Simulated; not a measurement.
# Ba3Cd2B4, revPBE: a self-consistent calculation at fixed positions

Program: an electronic-structure code (development build), plane waves with its own PAW datasets. The cell is a known structure type with other elements put in, at an estimated volume, with no exact symmetry. It was generated, and needn't be a real material.

## Input

Lengths are in Å, energies in eV and positions fractional. Keys for the starting density, mixing and convergence are left out.

```yaml
crystal:
  lattice:
    - [-0.02370408, 4.30276511, 0.19681273]
    - [7.61059233, -2.19481043, -0.17059079]
    - [2.53291901, -0.30177053, -6.25028064]
  atoms:
    - { symbol: Ba, position: [0.157857, 0.288982, 0.408924] }
    - { symbol: Ba, position: [0.896525, 0.741791, 0.599251] }
    - { symbol: Ba, position: [0.981996, 0.995917, 0.006961] }
    - { symbol: Cd, position: [0.344063, 0.662107, 0.985378] }
    - { symbol: Cd, position: [0.666548, 0.345486, 0.02974] }
    - { symbol: B, position: [0.231477, 0.426486, 0.816779] }
    - { symbol: B, position: [0.778054, 0.591863, 0.180605] }
    - { symbol: B, position: [0.51529, 0.006774, 0.676847] }
    - { symbol: B, position: [0.486018, 0.995661, 0.312343] }
kpoints:
  mp_grid: { grid: [4, 3, 3], shift: [0.5, 0.0, 0.0] }
magnetization:
  spin_polarized: false
scf:
  occupations: { method: fermi_dirac }
  lower_state_search: "off"
hamiltonian:
  pseudopotentials: { kind: paw }
  xc: revpbe
basis:
  ecutwfc: 420
```

## Result

- Free energy: -35008.2880 eV per cell, -3889.8098 eV per atom (its zero depends on the PAW datasets)
- Energy extrapolated to zero smearing: -35008.1591 eV per cell
- Valence electrons: 82
- k-points at the start of the run: 18
- Spin: not polarised

Electrons near each atom are the smooth valence density's integral over a sphere (radii in Å: Ba 1.40, Cd 1.40, B 1.15). The spheres may overlap, only waves up to 11 Å⁻¹ are summed, and the values aren't ionic charges.

| Atom | Electrons |
|---|---|
| Ba 1 | 7.44 |
| Ba 2 | 7.45 |
| Ba 3 | 7.49 |
| Cd 4 | 18.96 |
| Cd 5 | 18.91 |
| B 6 | 2.35 |
| B 7 | 2.42 |
| B 8 | 2.29 |
| B 9 | 2.29 |

Long-wave Fourier components of the smooth valence density, as its integral over the cell times exp(-iG·r), in electrons:

| h k l | d, Å | Re | Im |
|---|---|---|---|
| 0 1 0 | 7.014 | -13.7 | 1.14 |
| 0 0 1 | 6.206 | 30.7 | -1.76 |
| 0 1 1 | 5.912 | -23.7 | 2.24 |
| 1 0 0 | 4.130 | -7.68 | -0.07 |
| 1 -1 0 | 4.074 | -4.10 | 0.11 |
| 0 1 -1 | 3.954 | -5.95 | -0.19 |
| 1 -1 -1 | 3.766 | -8.02 | 0.77 |
| 0 2 1 | 3.729 | 2.03 | -0.96 |
| 0 2 0 | 3.507 | -10.8 | 2.16 |
| 1 0 1 | 3.479 | -11.6 | 2.91 |
| 1 0 -1 | 3.399 | -16.8 | 0.64 |
| 0 1 2 | 3.355 | -9.46 | 1.00 |
| 1 -2 -1 | 3.243 | 33.0 | 2.02 |
| 1 1 0 | 3.200 | 20.9 | 0.76 |

This state isn't known to be the ground state.
